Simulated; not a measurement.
# Li2N2O6, a composed functional: a self-consistent calculation at fixed positions

Program: an electronic-structure code (development build), plane waves with its own PAW datasets. The cell matches entry 1011340 of the Crystallography Open Database, at 1.050 times its volume per atom.

## Input

Lengths are in Å, energies in eV and positions fractional. Keys for the starting density, mixing and convergence are left out.

```yaml
crystal:
  lattice:
    - [1.933937, -4.338605, 0.0]
    - [0.0, 2.600328, -3.975164]
    - [5.83359, 0.0, 0.0]
  atoms:
    - { symbol: Li, position: [0.0, 0.0, 0.0] }
    - { symbol: Li, position: [0.0, 0.5, 0.5] }
    - { symbol: "N", position: [0.5, 0.75, 0.75] }
    - { symbol: "N", position: [0.5, 0.25, 0.25] }
    - { symbol: O, position: [0.986, 0.75, 0.75] }
    - { symbol: O, position: [0.5, 0.236, 0.75] }
    - { symbol: O, position: [0.014, 0.264, 0.75] }
    - { symbol: O, position: [0.014, 0.25, 0.25] }
    - { symbol: O, position: [0.5, 0.764, 0.25] }
    - { symbol: O, position: [0.986, 0.736, 0.25] }
kpoints:
  mp_grid: { grid: [5, 5, 4], shift: [0.0, 0.0, 0.0] }
magnetization:
  spin_polarized: false
scf:
  occupations: { method: fermi_dirac }
  lower_state_search: "off"
hamiltonian:
  pseudopotentials: { kind: paw }
  xc: { exchange: { b88: 0.8, slater: 0.2 }, correlation: pbe }
basis:
  ecutwfc: 420
```

## Result

- Free energy: -4524.1377 eV per cell, -452.4138 eV per atom (its zero depends on the PAW datasets)
- Energy extrapolated to zero smearing: -4523.9066 eV per cell
- Valence electrons: 52
- k-points at the start of the run: 33
- Spin: not polarised

Electrons near each atom are the smooth valence density's integral over a sphere (radii in Å: Li 1.40, N 1.02, O 0.95). The spheres may overlap, only waves up to 11 Å⁻¹ are summed, and the values aren't ionic charges.

| Atom | Electrons |
|---|---|
| Li 1 | 4.97 |
| Li 2 | 4.97 |
| N 3 | 3.90 |
| N 4 | 3.90 |
| O 5 | 5.21 |
| O 6 | 5.21 |
| O 7 | 5.21 |
| O 8 | 5.21 |
| O 9 | 5.21 |
| O 10 | 5.21 |

Long-wave Fourier components of the smooth valence density, as its integral over the cell times exp(-iG·r), in electrons:

| h k l | d, Å | Re | Im |
|---|---|---|---|
| 1 0 0 | 3.631 | 6.67 | 0.00 |
| 1 -1 1 | 3.631 | 6.67 | 0.00 |
| 0 1 1 | 3.631 | 6.67 | 0.00 |
| 1 0 2 | 2.816 | 1.40 | 0.00 |
| 0 1 -1 | 2.816 | 1.40 | 0.00 |
| 1 -1 -1 | 2.816 | 1.40 | 0.00 |
| 0 0 2 | 2.574 | -23.8 | 0.00 |
| 1 -2 0 | 2.375 | 0.93 | 0.00 |
| 2 -1 1 | 2.375 | 0.93 | 0.00 |
| 1 1 1 | 2.375 | 0.93 | 0.00 |
| 2 -1 0 | 2.157 | 2.25 | 0.00 |
| 1 -2 1 | 2.157 | 2.25 | 0.00 |
| 1 1 0 | 2.157 | -2.25 | 0.00 |
| 1 1 2 | 2.157 | 2.25 | 0.00 |

This state isn't known to be the ground state.
